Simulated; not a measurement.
# F18V3Hf3, PBE: a self-consistent calculation at fixed positions

Program: an electronic-structure code (development build), plane waves with its own PAW datasets. The cell is a slab in vacuum. It was generated, and needn't be a real material.

## Input

Lengths are in Å, energies in eV and positions fractional. Keys for the starting density, mixing and convergence are left out.

```yaml
crystal:
  lattice:
    - [5.807596, 0.0, 0.0]
    - [2.931147, -5.038832, 0.0]
    - [0.0, 0.0, 23.689239]
  atoms:
    - { symbol: F, position: [0.448182, 0.962152, 0.12364] }
    - { symbol: F, position: [0.750539, 0.305838, 0.321449] }
    - { symbol: F, position: [0.162262, 0.613769, 0.517015] }
    - { symbol: F, position: [0.790366, 0.324771, 0.016791] }
    - { symbol: F, position: [0.175042, 0.587604, 0.221495] }
    - { symbol: F, position: [0.503336, 0.961465, 0.426058] }
    - { symbol: F, position: [0.985437, 0.402667, 0.132217] }
    - { symbol: F, position: [0.29695, 0.78596, 0.320593] }
    - { symbol: F, position: [0.61364, 0.089571, 0.524827] }
    - { symbol: F, position: [0.308174, 0.78832, 0.028676] }
    - { symbol: F, position: [0.646676, 0.118808, 0.234219] }
    - { symbol: F, position: [0.931932, 0.487831, 0.424313] }
    - { symbol: F, position: [0.300702, 0.275977, 0.027888] }
    - { symbol: F, position: [0.62219, 0.625286, 0.220025] }
    - { symbol: F, position: [0.953599, 0.926447, 0.413086] }
    - { symbol: F, position: [0.935394, 0.963981, 0.122961] }
    - { symbol: F, position: [0.304891, 0.283839, 0.313119] }
    - { symbol: F, position: [0.650198, 0.622775, 0.526041] }
    - { symbol: V, position: [0.75687, 0.803221, 0.172905], spin: 2.0 }
    - { symbol: V, position: [0.148114, 0.116455, 0.375912], spin: -2.0 }
    - { symbol: V, position: [0.500964, 0.481831, 0.575776], spin: 2.0 }
    - { symbol: Hf, position: [0.127975, 0.099421, 0.071399] }
    - { symbol: Hf, position: [0.452747, 0.435483, 0.270872] }
    - { symbol: Hf, position: [0.812346, 0.741016, 0.475037] }
kpoints:
  mp_grid: { grid: [4, 4, 1], shift: [0.0, 0.0, 0.0] }
magnetization:
  spin_polarized: true
scf:
  occupations: { method: fermi_dirac }
hamiltonian:
  pseudopotentials: { kind: paw }
  xc: pbe
basis:
  ecutwfc: 420
```

## Result

- Free energy: -70471.0634 eV per cell, -2936.2943 eV per atom (its zero depends on the PAW datasets)
- Energy extrapolated to zero smearing: -70470.9103 eV per cell
- Valence electrons: 243
- k-points at the start of the run: 10
- Spin: collinear

Electrons near each atom are the smooth valence density's integral over a sphere (radii in Å: F 0.96, V 1.40, Hf 1.40). The spheres may overlap, only waves up to 11 Å⁻¹ are summed, and the values aren't ionic charges. The spin moments are the program's own, from other spheres that don't overlap.

| Atom | Electrons | Spin moment, μB |
|---|---|---|
| F 1 | 6.76 | 0.01 |
| F 2 | 6.78 | 0.00 |
| F 3 | 6.73 | 0.01 |
| F 4 | 6.59 | -0.11 |
| F 5 | 6.83 | 0.00 |
| F 6 | 6.76 | -0.01 |
| F 7 | 6.71 | 0.00 |
| F 8 | 6.72 | -0.01 |
| F 9 | 6.70 | 0.01 |
| F 10 | 6.74 | 0.00 |
| F 11 | 6.84 | 0.00 |
| F 12 | 6.90 | 0.00 |
| F 13 | 6.65 | -0.06 |
| F 14 | 6.74 | 0.01 |
| F 15 | 6.70 | -0.01 |
| F 16 | 6.73 | 0.00 |
| F 17 | 6.85 | 0.00 |
| F 18 | 6.86 | 0.01 |
| V 19 | 12.04 | 1.77 |
| V 20 | 11.78 | -2.27 |
| V 21 | 11.95 | 2.27 |
| Hf 22 | 24.39 | 0.00 |
| Hf 23 | 25.38 | 0.00 |
| Hf 24 | 25.02 | 0.01 |

Long-wave Fourier components of the smooth valence density, as its integral over the cell times exp(-iG·r), in electrons:

| h k l | d, Å | Re | Im |
|---|---|---|---|
| 0 0 1 | 23.689 | -29.1 | -120 |
| 0 0 2 | 11.845 | 33.3 | -19.1 |
| 0 0 3 | 7.896 | -18.1 | -18.6 |
| 0 0 4 | 5.922 | 32.6 | -31.8 |
| 1 1 0 | 5.044 | -3.08 | -4.10 |
| 0 1 0 | 5.039 | -3.80 | 2.16 |
| 1 0 0 | 5.020 | -7.23 | 2.02 |
| 1 1 1 | 4.933 | 15.8 | -32.9 |
| 1 1 -1 | 4.933 | 11.9 | -30.5 |
| 0 1 1 | 4.929 | 17.9 | -34.4 |
| 0 1 -1 | 4.929 | 34.5 | -30.6 |
| 1 0 1 | 4.911 | 8.61 | -28.3 |
| 1 0 -1 | 4.911 | 23.7 | -36.7 |
| 0 0 5 | 4.738 | -21.1 | -27.7 |

This state isn't known to be the ground state.
